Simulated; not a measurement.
# Nd2O2, PBE: a self-consistent calculation at fixed positions

Program: an electronic-structure code (development build), plane waves with its own PAW datasets. The cell is a known structure type with other elements put in, at an estimated volume. It was generated, and needn't be a real material.

## Input

Lengths are in Å, energies in eV and positions fractional. Keys for the starting density, mixing and convergence are left out.

```yaml
crystal:
  lattice:
    - [2.64502842, 2.64502842, 0.0]
    - [-2.64502842, 2.64502842, 0.0]
    - [0.0, 0.0, 5.29005684]
  atoms:
    - { symbol: Nd, position: [0.0, 0.0, 0.0], spin: 4.0 }
    - { symbol: Nd, position: [0.5, 0.5, 0.5], spin: 4.0 }
    - { symbol: O, position: [0.0, 0.0, 0.5] }
    - { symbol: O, position: [0.5, 0.5, 0.0] }
kpoints:
  mp_grid: { grid: [5, 5, 4], shift: [0.0, 0.0, 0.5] }
magnetization:
  spin_polarized: true
scf:
  occupations: { method: fermi_dirac, width: 0.0773 }
hamiltonian:
  pseudopotentials: { kind: paw }
  xc: pbe
basis:
  ecutwfc: 420
```

## Result

- Free energy: -15802.8770 eV per cell, -3950.7192 eV per atom (its zero depends on the PAW datasets)
- Energy extrapolated to zero smearing: -15802.8208 eV per cell
- Valence electrons: 40
- k-points at the start of the run: 50 (the crystal's symmetry wasn't imposed)
- Spin: collinear
- Total spin moment of the cell: about 7.6 μB

Electrons near each atom are the smooth valence density's integral over a sphere (radii in Å: Nd 1.40, O 0.95). The spheres may overlap, only waves up to 11 Å⁻¹ are summed, and the values aren't ionic charges. The spin moments are the program's own, from other spheres that don't overlap.

| Atom | Electrons | Spin moment, μB |
|---|---|---|
| Nd 1 | 11.57 | 3.39 |
| Nd 2 | 11.57 | 3.39 |
| O 3 | 5.56 | -0.06 |
| O 4 | 5.56 | -0.06 |

Long-wave Fourier components of the smooth valence density, as its integral over the cell times exp(-iG·r), in electrons:

| h k l | d, Å | Re | Im |
|---|---|---|---|
| 0 1 1 | 3.054 | 4.44 | 0.00 |
| 0 1 -1 | 3.054 | 4.44 | 0.00 |
| 1 0 1 | 3.054 | 4.44 | 0.00 |
| 1 0 -1 | 3.054 | 4.44 | 0.00 |
| 0 0 2 | 2.645 | 19.5 | 0.00 |
| 1 1 0 | 2.645 | 19.5 | 0.00 |
| 1 -1 0 | 2.645 | 19.5 | 0.00 |
| 0 2 0 | 1.870 | 10.7 | 0.00 |
| 1 1 2 | 1.870 | 10.7 | 0.00 |
| 1 1 -2 | 1.870 | 10.7 | 0.00 |
| 1 -1 2 | 1.870 | 10.7 | 0.00 |
| 1 -1 -2 | 1.870 | 10.7 | 0.00 |
| 2 0 0 | 1.870 | 10.7 | 0.00 |
| 0 1 3 | 1.595 | -0.96 | 0.00 |

This state isn't known to be the ground state. An open f shell has many self-consistent states, and a run often ends in a higher one.
